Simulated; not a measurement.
# Ba4F24Cr4W, PBE: a self-consistent calculation at fixed positions

Program: an electronic-structure code (development build), plane waves with its own PAW datasets. The cell is a crystal's, with a point defect. It was generated, and needn't be a real material.

## Input

Lengths are in Å, energies in eV and positions fractional. Keys for the starting density, mixing and convergence are left out.

```yaml
crystal:
  lattice:
    - [7.474275, 4.348747, 4.940598]
    - [-3.640652, -2.184263, 4.80079]
    - [3.783315, -6.668698, 0.058327]
  atoms:
    - { symbol: Ba, position: [0.238536, 0.52192, 0.999738] }
    - { symbol: Ba, position: [0.254794, 0.003091, 0.51103] }
    - { symbol: Ba, position: [0.742909, 0.512818, 0.99147] }
    - { symbol: Ba, position: [0.746164, 0.001987, 0.514932] }
    - { symbol: F, position: [0.128864, 0.079892, 0.182736] }
    - { symbol: F, position: [0.13001, 0.591762, 0.651007] }
    - { symbol: F, position: [0.637945, 0.071962, 0.183186] }
    - { symbol: F, position: [0.627788, 0.550992, 0.692514] }
    - { symbol: F, position: [0.117456, 0.596261, 0.319751] }
    - { symbol: F, position: [0.120348, 0.077521, 0.800479] }
    - { symbol: F, position: [0.618654, 0.552206, 0.334569] }
    - { symbol: F, position: [0.629579, 0.076753, 0.819162] }
    - { symbol: F, position: [0.448894, 0.253235, 0.026423] }
    - { symbol: F, position: [0.443588, 0.776779, 0.48986] }
    - { symbol: F, position: [0.938449, 0.275849, 0.998658] }
    - { symbol: F, position: [0.959191, 0.741141, 0.489652] }
    - { symbol: F, position: [0.365428, 0.41471, 0.318208] }
    - { symbol: F, position: [0.367105, 0.917112, 0.823549] }
    - { symbol: F, position: [0.882461, 0.438352, 0.324095] }
    - { symbol: F, position: [0.874699, 0.904507, 0.812606] }
    - { symbol: F, position: [0.058525, 0.751155, 0.005433] }
    - { symbol: F, position: [0.054651, 0.264163, 0.509416] }
    - { symbol: F, position: [0.549279, 0.757734, 0.011788] }
    - { symbol: F, position: [0.540858, 0.238814, 0.499407] }
    - { symbol: F, position: [0.377872, 0.9106, 0.155497] }
    - { symbol: F, position: [0.354908, 0.4255, 0.687029] }
    - { symbol: F, position: [0.878427, 0.917166, 0.19025] }
    - { symbol: F, position: [0.880461, 0.439961, 0.682054] }
    - { symbol: Cr, position: [0.997283, 0.994036, 0.001202] }
    - { symbol: Cr, position: [0.995557, 0.493415, 0.496458] }
    - { symbol: Cr, position: [0.502151, 0.006953, 0.995179] }
    - { symbol: Cr, position: [0.512569, 0.510439, 0.504805] }
    - { symbol: W, position: [0.520955, 0.24782, 0.720589] }
kpoints:
  mp_grid: { grid: [2, 3, 3], shift: [0.0, 0.5, 0.0] }
magnetization:
  spin_polarized: false
scf:
  occupations: { method: fermi_dirac }
  lower_state_search: "off"
hamiltonian:
  pseudopotentials: { kind: paw }
  xc: pbe
basis:
  ecutwfc: 420
```

## Result

- Free energy: -67110.7965 eV per cell, -2033.6605 eV per atom (its zero depends on the PAW datasets)
- Energy extrapolated to zero smearing: -67110.1287 eV per cell
- Valence electrons: 278
- k-points at the start of the run: 10
- Spin: not polarised

Electrons near each atom are the smooth valence density's integral over a sphere (radii in Å: Ba 1.40, F 0.96, Cr 1.40, W 1.40). The spheres may overlap, only waves up to 11 Å⁻¹ are summed, and the values aren't ionic charges.

| Atom | Electrons |
|---|---|
| Ba 1 | 7.28 |
| Ba 2 | 7.32 |
| Ba 3 | 7.31 |
| Ba 4 | 7.28 |
| F 5 | 6.68 |
| F 6 | 6.74 |
| F 7 | 6.68 |
| F 8 | 6.81 |
| F 9 | 6.71 |
| F 10 | 6.68 |
| F 11 | 6.79 |
| F 12 | 6.89 |
| F 13 | 6.74 |
| F 14 | 6.69 |
| F 15 | 6.68 |
| F 16 | 6.78 |
| F 17 | 6.66 |
| F 18 | 6.72 |
| F 19 | 6.75 |
| F 20 | 6.71 |
| F 21 | 6.74 |
| F 22 | 6.77 |
| F 23 | 6.76 |
| F 24 | 7.01 |
| F 25 | 6.74 |
| F 26 | 6.69 |
| F 27 | 6.69 |
| F 28 | 6.73 |
| Cr 29 | 14.43 |
| Cr 30 | 16.54 |
| Cr 31 | 15.67 |
| Cr 32 | 15.38 |
| W 33 | 13.73 |

Long-wave Fourier components of the smooth valence density, as its integral over the cell times exp(-iG·r), in electrons:

| h k l | d, Å | Re | Im |
|---|---|---|---|
| 1 0 0 | 9.751 | -11.0 | 1.11 |
| 0 0 1 | 7.665 | -3.67 | 12.4 |
| 0 1 0 | 6.273 | -1.39 | -8.09 |
| 1 0 -1 | 6.030 | 1.71 | 11.6 |
| 1 0 1 | 6.022 | -2.33 | -10.3 |
| 1 -1 0 | 5.845 | -7.44 | -15.5 |
| 0 1 1 | 4.906 | 69.8 | 4.42 |
| 2 0 0 | 4.875 | 69.8 | -4.74 |
| 1 1 0 | 4.846 | -0.99 | 11.5 |
| 0 1 -1 | 4.805 | 47.8 | 2.92 |
| 1 -1 -1 | 4.694 | -9.84 | 3.57 |
| 1 -1 1 | 4.603 | 10.0 | 1.91 |
| 2 -1 0 | 4.296 | 2.98 | 9.75 |
| 1 1 1 | 4.125 | -4.53 | 0.61 |

This state isn't known to be the ground state.
